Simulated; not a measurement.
# Ca2C2Pt8, PBE: a self-consistent calculation at fixed positions

Program: an electronic-structure code (development build), plane waves with its own PAW datasets. The cell is a known structure type with other elements put in, then strained and with its atoms displaced. It was generated, and needn't be a real material.

## Input

Lengths are in Å, energies in eV and positions fractional. Keys for the starting density, mixing and convergence are left out.

```yaml
crystal:
  lattice:
    - [-4.087645, 3.917968, 3.608084]
    - [3.958818, -3.935826, 3.481187]
    - [4.100883, 3.949063, -3.628505]
  atoms:
    - { symbol: Ca, position: [0.015833, 0.999232, 0.00354] }
    - { symbol: Ca, position: [0.762069, 0.268564, 0.517389] }
    - { symbol: C, position: [0.478444, 0.498645, 0.998686] }
    - { symbol: C, position: [0.256349, 0.753192, 0.493896] }
    - { symbol: Pt, position: [0.492635, 0.334544, 0.16596] }
    - { symbol: Pt, position: [0.089916, 0.427787, 0.345617] }
    - { symbol: Pt, position: [0.14722, 0.352762, 0.838929] }
    - { symbol: Pt, position: [0.087946, 0.753805, 0.697973] }
    - { symbol: Pt, position: [0.250558, 0.894146, 0.317286] }
    - { symbol: Pt, position: [0.666204, 0.500773, 0.833885] }
    - { symbol: Pt, position: [0.577877, 0.920148, 0.691297] }
    - { symbol: Pt, position: [0.655669, 0.814372, 0.193536] }
kpoints:
  mp_grid: { grid: [4, 4, 3], shift: [0.0, 0.0, 0.0] }
magnetization:
  spin_polarized: false
scf:
  occupations: { method: fermi_dirac }
  lower_state_search: "off"
hamiltonian:
  pseudopotentials: { kind: paw }
  xc: pbe
basis:
  ecutwfc: 420
```

## Result

- Free energy: -104307.4663 eV per cell, -8692.2889 eV per atom (its zero depends on the PAW datasets)
- Energy extrapolated to zero smearing: -104307.3850 eV per cell
- Valence electrons: 172
- k-points at the start of the run: 26
- Spin: not polarised

Electrons near each atom are the smooth valence density's integral over a sphere (radii in Å: Ca 1.40, C 1.06, Pt 1.40). The spheres may overlap, only waves up to 11 Å⁻¹ are summed, and the values aren't ionic charges.

| Atom | Electrons |
|---|---|
| Ca 1 | 9.05 |
| Ca 2 | 9.08 |
| C 3 | 5.30 |
| C 4 | 5.42 |
| Pt 5 | 17.31 |
| Pt 6 | 17.36 |
| Pt 7 | 17.32 |
| Pt 8 | 17.01 |
| Pt 9 | 17.41 |
| Pt 10 | 17.04 |
| Pt 11 | 17.32 |
| Pt 12 | 17.35 |

Long-wave Fourier components of the smooth valence density, as its integral over the cell times exp(-iG·r), in electrons:

| h k l | d, Å | Re | Im |
|---|---|---|---|
| 0 0 1 | 5.637 | 3.54 | 1.53 |
| 1 -1 0 | 5.619 | -5.06 | 1.40 |
| 1 0 -1 | 5.419 | -1.40 | -2.18 |
| 0 1 -1 | 5.278 | -5.67 | -4.12 |
| 1 0 0 | 5.252 | -4.66 | -7.81 |
| 0 1 0 | 5.227 | -10.2 | 9.37 |
| 1 -1 -1 | 4.028 | 43.0 | 1.44 |
| 1 -1 1 | 3.933 | 43.0 | -8.00 |
| 1 1 -1 | 3.543 | 2.25 | 0.65 |
| 1 0 -2 | 3.248 | -10.8 | -19.7 |
| 2 -1 -1 | 3.235 | -17.0 | -20.0 |
| 0 1 -2 | 3.192 | -13.8 | 5.34 |
| 2 -1 0 | 3.174 | -16.0 | 19.3 |
| 0 1 1 | 3.158 | -11.9 | -13.5 |

This state isn't known to be the ground state.
